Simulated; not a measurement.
# Pt4CdPr, PBE with spin-orbit coupling: a self-consistent calculation at fixed positions

Program: an electronic-structure code (development build), plane waves with its own PAW datasets. The cell is a known structure type with other elements put in, then strained and with its atoms displaced. It was generated, and needn't be a real material.

## Input

Lengths are in Å, energies in eV and positions fractional. Keys for the starting density, mixing and convergence are left out.

```yaml
crystal:
  lattice:
    - [0.158726, 3.953983, 3.791312]
    - [3.95403, 0.171105, 3.778934]
    - [3.942468, 3.930043, 0.182666]
  atoms:
    - { symbol: Pt, position: [0.363691, 0.374737, 0.371965] }
    - { symbol: Pt, position: [0.901949, 0.404981, 0.329784] }
    - { symbol: Pt, position: [0.407499, 0.356533, 0.900414] }
    - { symbol: Pt, position: [0.360077, 0.910355, 0.420999] }
    - { symbol: Cd, position: [0.907154, 0.093112, 0.992503] }
    - { symbol: Pr, position: [0.69763, 0.71671, 0.807881], spin: 2, spin_axis: [0.70784, 0.70561, 0.0328] }
kpoints:
  mp_grid: { grid: [4, 4, 4], shift: [0.5, 0.5, 0.5] }
magnetization:
  noncollinear: true
  spin_orbit: true
scf:
  occupations: { method: fermi_dirac, width: 0.0755 }
hamiltonian:
  pseudopotentials: { kind: paw_fr }
  xc: pbe
basis:
  ecutwfc: 420
```

## Result

- Free energy: -65430.5783 eV per cell, -10905.0964 eV per atom (its zero depends on the PAW datasets)
- Energy extrapolated to zero smearing: -65430.5028 eV per cell
- Valence electrons: 105
- k-points at the start of the run: 64
- Spin: spinor wavefunctions
- Total spin moment of the cell: about (1.2, -0.9, -0.2) μB

Electrons near each atom are the smooth valence density's integral over a sphere (radii in Å: Pt 1.40, Cd 1.40, Pr 1.40). The spheres may overlap, only waves up to 11 Å⁻¹ are summed, and the values aren't ionic charges. The spin moments are the program's own, under a smooth weight round each atom that overlaps its neighbours', so an atom can show some of a neighbour's spin and they needn't add up to the total.

| Atom | Electrons | Spin moment (x, y, z), μB |
|---|---|---|
| Pt 1 | 17.26 | -0.04, 0.03, 0.01 |
| Pt 2 | 17.16 | -0.04, 0.03, 0.01 |
| Pt 3 | 17.34 | -0.04, 0.03, 0.01 |
| Pt 4 | 17.24 | -0.04, 0.03, 0.01 |
| Cd 5 | 18.96 | 0.01, 0.00, 0.00 |
| Pr 6 | 10.59 | 1.22, -0.89, -0.21 |

Long-wave Fourier components of the smooth valence density, as its integral over the cell times exp(-iG·r), in electrons:

| h k l | d, Å | Re | Im |
|---|---|---|---|
| 1 1 1 | 4.590 | 7.24 | 19.5 |
| 1 0 0 | 4.345 | -7.52 | -3.99 |
| 0 1 0 | 4.325 | -6.50 | -22.0 |
| 0 0 1 | 4.300 | 1.88 | -12.2 |
| 0 1 1 | 3.864 | -2.71 | -5.16 |
| 1 0 1 | 3.851 | 3.16 | 10.0 |
| 1 1 0 | 3.688 | 3.13 | -2.95 |
| 1 1 2 | 2.778 | 15.7 | -1.27 |
| 2 1 1 | 2.733 | 13.2 | 3.06 |
| 1 2 1 | 2.728 | 16.6 | -3.49 |
| 1 -1 0 | 2.679 | 9.34 | 6.35 |
| 1 0 -1 | 2.611 | 14.0 | 17.6 |
| 0 1 -1 | 2.599 | 12.6 | -12.3 |
| 1 2 2 | 2.384 | 24.8 | 1.71 |

This state isn't known to be the ground state. An open f shell has many self-consistent states, and a run often ends in a higher one.
